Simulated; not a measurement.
# Ca4Au4Pb2, a composed functional: a self-consistent calculation at fixed positions

Program: an electronic-structure code (development build), plane waves with its own PAW datasets. The cell is strained, with displaced atoms. It was generated, and needn't be a real material.

## Input

Lengths are in Å, energies in eV and positions fractional. Keys for the starting density, mixing and convergence are left out.

```yaml
crystal:
  lattice:
    - [8.125559, 0.015525, 0.058027]
    - [0.015525, 8.254293, -0.09497]
    - [0.027616, -0.045197, 3.868175]
  atoms:
    - { symbol: Ca, position: [0.177661, 0.661558, 0.453625] }
    - { symbol: Ca, position: [0.318606, 0.173618, 0.486517] }
    - { symbol: Ca, position: [0.820974, 0.315275, 0.461323] }
    - { symbol: Ca, position: [0.679493, 0.811253, 0.481758] }
    - { symbol: Au, position: [0.627062, 0.10679, 0.000673] }
    - { symbol: Au, position: [0.864081, 0.64074, 0.96246] }
    - { symbol: Au, position: [0.388739, 0.88666, 0.015968] }
    - { symbol: Au, position: [0.114949, 0.383823, 0.983028] }
    - { symbol: Pb, position: [0.003296, 0.99114, 0.030124] }
    - { symbol: Pb, position: [0.498959, 0.514515, 0.000259] }
kpoints:
  mp_grid: { grid: [3, 2, 5], shift: [0.5, 0.0, 0.0] }
magnetization:
  spin_polarized: false
scf:
  occupations: { method: gaussian, width: 0.0567 }
  lower_state_search: "off"
hamiltonian:
  pseudopotentials: { kind: paw }
  xc: { exchange: r2scan, correlation: pbe }
basis:
  ecutwfc: 500
```

## Result

- Free energy: -83777.6358 eV per cell, -8377.7636 eV per atom (its zero depends on the PAW datasets)
- Energy extrapolated to zero smearing: -83777.6278 eV per cell
- Valence electrons: 144
- k-points at the start of the run: 16
- Spin: not polarised

Electrons near each atom are the smooth valence density's integral over a sphere (radii in Å: Ca 1.40, Au 1.40, Pb 1.40). The spheres may overlap, only waves up to 11 Å⁻¹ are summed, and the values aren't ionic charges.

| Atom | Electrons |
|---|---|
| Ca 1 | 8.39 |
| Ca 2 | 8.38 |
| Ca 3 | 8.38 |
| Ca 4 | 8.48 |
| Au 5 | 17.90 |
| Au 6 | 17.89 |
| Au 7 | 17.91 |
| Au 8 | 17.88 |
| Pb 9 | 11.99 |
| Pb 10 | 11.99 |

Long-wave Fourier components of the smooth valence density, as its integral over the cell times exp(-iG·r), in electrons:

| h k l | d, Å | Re | Im |
|---|---|---|---|
| 0 1 0 | 8.253 | 2.10 | 4.08 |
| 1 0 0 | 8.125 | -0.80 | 2.59 |
| 1 1 0 | 5.801 | -21.0 | -0.19 |
| 1 -1 0 | 5.778 | -14.9 | 3.39 |
| 0 2 0 | 4.126 | 6.71 | -2.26 |
| 2 0 0 | 4.062 | 3.90 | -0.72 |
| 0 0 1 | 3.867 | 48.5 | -3.36 |
| 1 2 0 | 3.685 | 15.2 | -1.90 |
| 1 -2 0 | 3.673 | -22.9 | -7.38 |
| 2 1 0 | 3.651 | -17.2 | 2.34 |
| 2 -1 0 | 3.639 | 20.4 | 0.88 |
| 0 1 -1 | 3.533 | 2.81 | 7.78 |
| 1 0 1 | 3.511 | -3.51 | 3.38 |
| 1 0 -1 | 3.473 | 1.23 | 0.08 |

This state isn't known to be the ground state.
